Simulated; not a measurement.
# S8Rh4, r2SCAN: a self-consistent calculation at fixed positions

Program: an electronic-structure code (development build), plane waves with its own PAW datasets. The cell matches entry 1539204 of the Crystallography Open Database, at 1.028 times its volume per atom.

## Input

Lengths are in Å, energies in eV and positions fractional. Keys for the starting density, mixing and convergence are left out.

```yaml
crystal:
  lattice:
    - [5.63639101, 0.0, 0.0]
    - [0.0, 5.63639101, 0.0]
    - [0.0, 0.0, 5.63639101]
  atoms:
    - { symbol: S, position: [0.38, 0.38, 0.38] }
    - { symbol: S, position: [0.12, 0.62, 0.88] }
    - { symbol: S, position: [0.88, 0.12, 0.62] }
    - { symbol: S, position: [0.62, 0.88, 0.12] }
    - { symbol: S, position: [0.62, 0.62, 0.62] }
    - { symbol: S, position: [0.88, 0.38, 0.12] }
    - { symbol: S, position: [0.12, 0.88, 0.38] }
    - { symbol: S, position: [0.38, 0.12, 0.88] }
    - { symbol: Rh, position: [0.0, 0.0, 0.0] }
    - { symbol: Rh, position: [0.5, 0.0, 0.5] }
    - { symbol: Rh, position: [0.5, 0.5, 0.0] }
    - { symbol: Rh, position: [0.0, 0.5, 0.5] }
kpoints:
  mp_grid: { grid: [3, 3, 3], shift: [0.5, 0.5, 0.5] }
magnetization:
  spin_polarized: false
scf:
  occupations: { method: fermi_dirac }
  lower_state_search: "off"
hamiltonian:
  pseudopotentials: { kind: paw }
  xc: r2scan
basis:
  ecutwfc: 500
```

## Result

- Free energy: -32913.2005 eV per cell, -2742.7667 eV per atom (its zero depends on the PAW datasets)
- Energy extrapolated to zero smearing: -32913.0514 eV per cell
- Valence electrons: 116
- k-points at the start of the run: 4
- Spin: not polarised

Electrons near each atom are the smooth valence density's integral over a sphere (radii in Å: S 1.32, Rh 1.40). The spheres may overlap, only waves up to 11 Å⁻¹ are summed, and the values aren't ionic charges.

| Atom | Electrons |
|---|---|
| S 1 | 5.54 |
| S 2 | 5.54 |
| S 3 | 5.54 |
| S 4 | 5.54 |
| S 5 | 5.54 |
| S 6 | 5.54 |
| S 7 | 5.54 |
| S 8 | 5.54 |
| Rh 9 | 16.69 |
| Rh 10 | 16.69 |
| Rh 11 | 16.69 |
| Rh 12 | 16.69 |

Long-wave Fourier components of the smooth valence density, as its integral over the cell times exp(-iG·r), in electrons:

| h k l | d, Å | Re | Im |
|---|---|---|---|
| 1 1 1 | 3.254 | 36.6 | 0.00 |
| 1 1 -1 | 3.254 | 36.6 | 0.00 |
| 1 -1 1 | 3.254 | 36.6 | 0.00 |
| 1 -1 -1 | 3.254 | 36.6 | 0.00 |
| 0 0 2 | 2.818 | 41.5 | 0.00 |
| 0 2 0 | 2.818 | 41.5 | 0.00 |
| 2 0 0 | 2.818 | 41.5 | 0.00 |
| 0 2 1 | 2.521 | 9.71 | 0.00 |
| 0 2 -1 | 2.521 | -9.71 | 0.00 |
| 1 0 2 | 2.521 | 9.71 | 0.00 |
| 1 0 -2 | 2.521 | -9.71 | 0.00 |
| 2 1 0 | 2.521 | 9.71 | 0.00 |
| 2 -1 0 | 2.521 | -9.71 | 0.00 |
| 1 1 2 | 2.301 | -5.53 | 0.00 |

This state isn't known to be the ground state.
